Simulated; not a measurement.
# Zn2V2F8, PBE +U: a self-consistent calculation at fixed positions

Program: an electronic-structure code (development build), plane waves with its own PAW datasets. The cell is a known structure type with other elements put in, at an estimated volume. It was generated, and needn't be a real material.

## Input

Lengths are in Å, energies in eV and positions fractional. Keys for the starting density, mixing and convergence are left out.

```yaml
crystal:
  lattice:
    - [3.36628776, 3.36628776, 0.0]
    - [0.0, 3.36628776, 5.91646429]
    - [3.36628776, 0.0, 5.91646429]
  atoms:
    - { symbol: Zn, position: [0.25, 0.25, 0.25], spin: 0.0 }
    - { symbol: Zn, position: [0.75, 0.75, 0.75], spin: 0.0 }
    - { symbol: V, position: [0.0, 0.0, 0.0], spin: 2.0 }
    - { symbol: V, position: [0.5, 0.5, 0.5], spin: -2.0 }
    - { symbol: F, position: [0.25, 0.75, 0.25], spin: 0.0 }
    - { symbol: F, position: [0.75, 0.25, 0.75], spin: 0.0 }
    - { symbol: F, position: [0.25, 0.25, 0.75], spin: 0.0 }
    - { symbol: F, position: [0.75, 0.75, 0.25], spin: 0.0 }
    - { symbol: F, position: [0.36315, 0.63685, 0.63685], spin: 0.0 }
    - { symbol: F, position: [0.86315, 0.13685, 0.13685], spin: 0.0 }
    - { symbol: F, position: [0.13685, 0.86315, 0.86315], spin: 0.0 }
    - { symbol: F, position: [0.63685, 0.36315, 0.36315], spin: 0.0 }
kpoints:
  mp_grid: { grid: [4, 4, 4], shift: [0.0, 0.0, 0.0] }
magnetization:
  spin_polarized: true
scf:
  occupations: { method: fermi_dirac }
hamiltonian:
  pseudopotentials: { kind: paw }
  xc: pbe
  hubbard:
    projectors: all-electron-ortho-atomic
    sites: [{ species: V, l: d, u_eff: 1.6 }]
basis:
  ecutwfc: 420
```

## Result

- Free energy: -18921.1393 eV per cell, -1576.7616 eV per atom (its zero depends on the PAW datasets)
- Energy extrapolated to zero smearing: -18921.0773 eV per cell
- Valence electrons: 106
- k-points at the start of the run: 13
- Spin: collinear
- Total spin moment of the cell: about 0.0 μB

Electrons near each atom are the smooth valence density's integral over a sphere (radii in Å: Zn 1.40, V 1.40, F 0.96). The spheres may overlap, only waves up to 11 Å⁻¹ are summed, and the values aren't ionic charges. The spin moments are the program's own, from other spheres that don't overlap.

| Atom | Electrons | Spin moment, μB |
|---|---|---|
| Zn 1 | 10.90 | 0.00 |
| Zn 2 | 10.90 | 0.00 |
| V 3 | 17.87 | 0.71 |
| V 4 | 17.87 | -0.71 |
| F 5 | 7.03 | 0.00 |
| F 6 | 7.03 | 0.00 |
| F 7 | 7.03 | 0.00 |
| F 8 | 7.03 | 0.00 |
| F 9 | 6.87 | 0.03 |
| F 10 | 6.87 | -0.03 |
| F 11 | 6.87 | -0.03 |
| F 12 | 6.87 | 0.03 |

Long-wave Fourier components of the smooth valence density, as its integral over the cell times exp(-iG·r), in electrons:

| h k l | d, Å | Re | Im |
|---|---|---|---|
| 0 1 1 | 5.917 | 23.1 | 0.00 |
| 1 1 0 | 3.366 | 22.8 | 0.00 |
| 1 0 1 | 3.366 | 22.8 | 0.00 |
| 0 2 2 | 2.958 | 34.2 | 0.00 |
| 1 0 -1 | 2.926 | 29.7 | 0.00 |
| 1 -1 0 | 2.926 | 29.7 | 0.00 |
| 1 1 2 | 2.926 | 29.7 | 0.00 |
| 1 2 1 | 2.926 | 29.7 | 0.00 |
| 0 1 -1 | 2.380 | 28.3 | 0.00 |
| 2 1 1 | 2.380 | 28.3 | 0.00 |
| 1 -2 -1 | 2.222 | -18.1 | 0.00 |
| 1 2 3 | 2.222 | -18.1 | 0.00 |
| 1 3 2 | 2.222 | -18.1 | 0.00 |
| 1 -1 -2 | 2.222 | -18.1 | 0.00 |

This state isn't known to be the ground state.
